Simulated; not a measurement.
# Ti4S6, a composed functional: a self-consistent calculation at fixed positions

Program: an electronic-structure code (development build), plane waves with its own PAW datasets. The cell is a known structure type with other elements put in, at an estimated volume. It was generated, and needn't be a real material.

## Input

Lengths are in Å, energies in eV and positions fractional. Keys for the starting density, mixing and convergence are left out.

```yaml
crystal:
  lattice:
    - [3.019699, -5.230269, 0.0]
    - [-3.019699, 1.74342, 5.661999]
    - [-3.019699, -5.230269, 0.0]
  atoms:
    - { symbol: Ti, position: [0.0, 0.5, 0.5] }
    - { symbol: Ti, position: [0.0, 0.0, 0.0] }
    - { symbol: Ti, position: [0.6666, 0.9999, 0.6667] }
    - { symbol: Ti, position: [0.3334, 0.0001, 0.3333] }
    - { symbol: S, position: [0.8333, 0.75, 0.4167] }
    - { symbol: S, position: [0.1667, 0.75, 0.75] }
    - { symbol: S, position: [0.5, 0.75, 0.0833] }
    - { symbol: S, position: [0.1667, 0.25, 0.5833] }
    - { symbol: S, position: [0.8333, 0.25, 0.25] }
    - { symbol: S, position: [0.5, 0.25, 0.9167] }
kpoints:
  mp_grid: { grid: [4, 3, 4], shift: [0.0, 0.5, 0.0] }
magnetization:
  spin_polarized: false
scf:
  occupations: { method: fermi_dirac }
hamiltonian:
  pseudopotentials: { kind: paw }
  xc: { exchange: { pbe: 0.44, slater: 0.56 }, correlation: lyp }
basis:
  ecutwfc: 420
```

## Result

- Free energy: -15107.9551 eV per cell, -1510.7955 eV per atom (its zero depends on the PAW datasets)
- Energy extrapolated to zero smearing: -15107.8510 eV per cell
- Valence electrons: 84
- k-points at the start of the run: 26
- Spin: not polarised

Electrons near each atom are the smooth valence density's integral over a sphere (radii in Å: Ti 1.40, S 1.32). The spheres may overlap, only waves up to 11 Å⁻¹ are summed, and the values aren't ionic charges.

| Atom | Electrons |
|---|---|
| Ti 1 | 11.12 |
| Ti 2 | 11.04 |
| Ti 3 | 11.12 |
| Ti 4 | 11.12 |
| S 5 | 5.44 |
| S 6 | 5.44 |
| S 7 | 5.44 |
| S 8 | 5.44 |
| S 9 | 5.44 |
| S 10 | 5.44 |

Long-wave Fourier components of the smooth valence density, as the integral over the cell of the density times exp(-iG·r), in electrons:

| h k l | d, Å | Re | Im |
|---|---|---|---|
| 0 1 0 | 5.662 | 20.2 | 0.00 |
| 0 0 1 | 4.999 | -9.68 | 0.00 |
| 1 -1 0 | 4.999 | -9.68 | 0.00 |
| 1 0 1 | 4.999 | -9.68 | 0.00 |
| 0 1 1 | 4.454 | 9.18 | 0.00 |
| 1 0 0 | 4.454 | 9.18 | 0.00 |
| 1 -1 1 | 4.454 | 9.18 | 0.00 |
| 1 -2 0 | 3.297 | 7.66 | 0.00 |
| 0 1 -1 | 3.297 | 7.66 | 0.00 |
| 1 1 1 | 3.297 | 7.66 | 0.00 |
| 1 0 2 | 3.020 | 21.4 | 0.00 |
| 1 -1 -1 | 3.020 | 21.4 | 0.00 |
| 2 -1 1 | 3.020 | 21.4 | 0.00 |
| 0 2 1 | 2.849 | -6.83 | 0.00 |

This state isn't known to be the ground state.
